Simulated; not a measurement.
# SrPt3Al2, PBE: a self-consistent calculation at fixed positions

Program: an electronic-structure code (development build), plane waves with its own PAW datasets. The cell is strained, with displaced atoms. It was generated, and needn't be a real material.

## Input

Lengths are in Å, energies in eV and positions fractional. Keys for the starting density, mixing and convergence are left out.

```yaml
crystal:
  lattice:
    - [5.665342, -0.066872, 0.01765]
    - [-2.890584, 5.01276, 0.064541]
    - [0.012136, 0.058252, 3.934468]
  atoms:
    - { symbol: Sr, position: [0.004229, 0.993005, 0.993329] }
    - { symbol: Pt, position: [0.506232, 0.995174, 0.493464] }
    - { symbol: Pt, position: [0.513358, 0.503761, 0.511447] }
    - { symbol: Pt, position: [0.991886, 0.510595, 0.498779] }
    - { symbol: Al, position: [0.66872, 0.336991, 0.004838] }
    - { symbol: Al, position: [0.328336, 0.660428, 0.998625] }
kpoints:
  mp_grid: { grid: [4, 4, 5], shift: [0.5, 0.0, 0.5] }
magnetization:
  spin_polarized: false
scf:
  occupations: { method: fermi_dirac }
  lower_state_search: "off"
hamiltonian:
  pseudopotentials: { kind: paw }
  xc: pbe
basis:
  ecutwfc: 420
```

## Result

- Free energy: -42194.2235 eV per cell, -7032.3706 eV per atom (its zero depends on the PAW datasets)
- Energy extrapolated to zero smearing: -42194.1809 eV per cell
- Valence electrons: 70
- k-points at the start of the run: 40
- Spin: not polarised

Electrons near each atom are the smooth valence density's integral over a sphere (radii in Å: Sr 1.40, Pt 1.40, Al 1.40). The spheres may overlap, only waves up to 11 Å⁻¹ are summed, and the values aren't ionic charges.

| Atom | Electrons |
|---|---|
| Sr 1 | 8.07 |
| Pt 2 | 17.07 |
| Pt 3 | 17.10 |
| Pt 4 | 17.15 |
| Al 5 | 2.54 |
| Al 6 | 2.45 |

Long-wave Fourier components of the smooth valence density, as its integral over the cell times exp(-iG·r), in electrons:

| h k l | d, Å | Re | Im |
|---|---|---|---|
| 0 1 0 | 4.977 | -9.40 | 2.10 |
| 1 -1 0 | 4.973 | -9.22 | -2.12 |
| 1 0 0 | 4.874 | -9.15 | 2.37 |
| 0 0 1 | 3.933 | -31.5 | 0.54 |
| 0 1 1 | 3.131 | 15.4 | -2.14 |
| 1 -1 -1 | 3.099 | 15.2 | -0.71 |
| 1 0 1 | 3.092 | 15.3 | -2.29 |
| 1 -1 1 | 3.072 | 15.2 | 2.42 |
| 0 1 -1 | 3.042 | 15.1 | -0.14 |
| 1 0 -1 | 3.031 | 15.0 | -1.80 |
| 1 -2 0 | 2.893 | -5.52 | 2.85 |
| 1 1 0 | 2.834 | -5.40 | -0.76 |
| 2 -1 0 | 2.832 | -5.17 | -1.76 |
| 0 2 0 | 2.488 | 29.8 | -0.72 |

This state isn't known to be the ground state.
